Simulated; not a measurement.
# Sm4As4YH2, a composed functional: a self-consistent calculation at fixed positions

Program: an electronic-structure code (development build), plane waves with its own PAW datasets. The cell is a stack of two films. It was generated, and needn't be a real material.

## Input

Lengths are in Å, energies in eV and positions fractional. Keys for the starting density, mixing and convergence are left out.

```yaml
crystal:
  lattice:
    - [3.970848, 0.016251, 0.057289]
    - [0.016251, 3.819956, 0.006797]
    - [0.241057, 0.028598, 16.47677]
  atoms:
    - { symbol: Sm, position: [0.623458, 0.321222, 0.097528], spin: 5.0 }
    - { symbol: Sm, position: [0.131973, 0.810805, 0.304313], spin: 5.0 }
    - { symbol: Sm, position: [0.623543, 0.313349, 0.505929], spin: 5.0 }
    - { symbol: Sm, position: [0.119227, 0.831173, 0.713849], spin: 5.0 }
    - { symbol: As, position: [0.122851, 0.81178, 0.104914] }
    - { symbol: As, position: [0.62226, 0.322524, 0.300317] }
    - { symbol: As, position: [0.131454, 0.82495, 0.505972] }
    - { symbol: As, position: [0.622739, 0.315279, 0.712048] }
    - { symbol: "Y", position: [0.14651, 0.690288, 0.941815] }
    - { symbol: H, position: [0.646051, 0.684719, 0.873727] }
    - { symbol: H, position: [0.157388, 0.187154, 0.874707] }
kpoints:
  mp_grid: { grid: [5, 5, 2], shift: [0.5, 0.5, 0.0] }
magnetization:
  spin_polarized: true
scf:
  occupations: { method: fermi_dirac }
hamiltonian:
  pseudopotentials: { kind: paw }
  xc: { exchange: { rpbe: 0.67, rpw86: 0.33 }, correlation: lyp }
basis:
  ecutwfc: 420
```

## Result

- Free energy: -56444.8251 eV per cell, -5131.3477 eV per atom (its zero depends on the PAW datasets)
- Energy extrapolated to zero smearing: -56444.4139 eV per cell
- Valence electrons: 137
- k-points at the start of the run: 26
- Spin: collinear
- Total spin moment of the cell: about 21.5 μB

Electrons near each atom are the smooth valence density's integral over a sphere (radii in Å: Sm 1.40, As 1.40, Y 1.40, H 0.66). The spheres may overlap, only waves up to 11 Å⁻¹ are summed, and the values aren't ionic charges. The spin moments are the program's own, from other spheres that don't overlap.

| Atom | Electrons | Spin moment, μB |
|---|---|---|
| Sm 1 | 13.90 | 5.41 |
| Sm 2 | 13.84 | 5.25 |
| Sm 3 | 13.83 | 5.24 |
| Sm 4 | 13.83 | 5.26 |
| As 5 | 14.46 | -0.07 |
| As 6 | 14.37 | -0.12 |
| As 7 | 14.37 | -0.12 |
| As 8 | 14.33 | -0.16 |
| Y 9 | 8.86 | 0.05 |
| H 10 | 0.65 | -0.01 |
| H 11 | 0.68 | 0.00 |

Long-wave Fourier components of the smooth valence density, as its integral over the cell times exp(-iG·r), in electrons:

| h k l | d, Å | Re | Im |
|---|---|---|---|
| 0 0 1 | 16.471 | -11.4 | -10.9 |
| 0 0 2 | 8.236 | -4.10 | -16.4 |
| 0 0 3 | 5.490 | 6.41 | -18.5 |
| 0 0 4 | 4.118 | 22.5 | -13.4 |
| 1 0 0 | 3.970 | 3.30 | -6.08 |
| 1 0 1 | 3.885 | 4.93 | -3.09 |
| 1 0 -1 | 3.834 | 3.58 | -5.62 |
| 0 1 0 | 3.820 | -2.06 | 5.86 |
| 0 1 1 | 3.724 | -3.71 | 6.94 |
| 0 1 -1 | 3.718 | -3.15 | 5.35 |
| 1 0 2 | 3.617 | 7.69 | -4.60 |
| 1 0 -2 | 3.536 | 1.90 | -7.26 |
| 0 1 2 | 3.470 | -2.97 | 4.71 |
| 0 1 -2 | 3.461 | 2.71 | 9.23 |

This state isn't known to be the ground state. An open f shell has many self-consistent states, and a run often ends in a higher one.
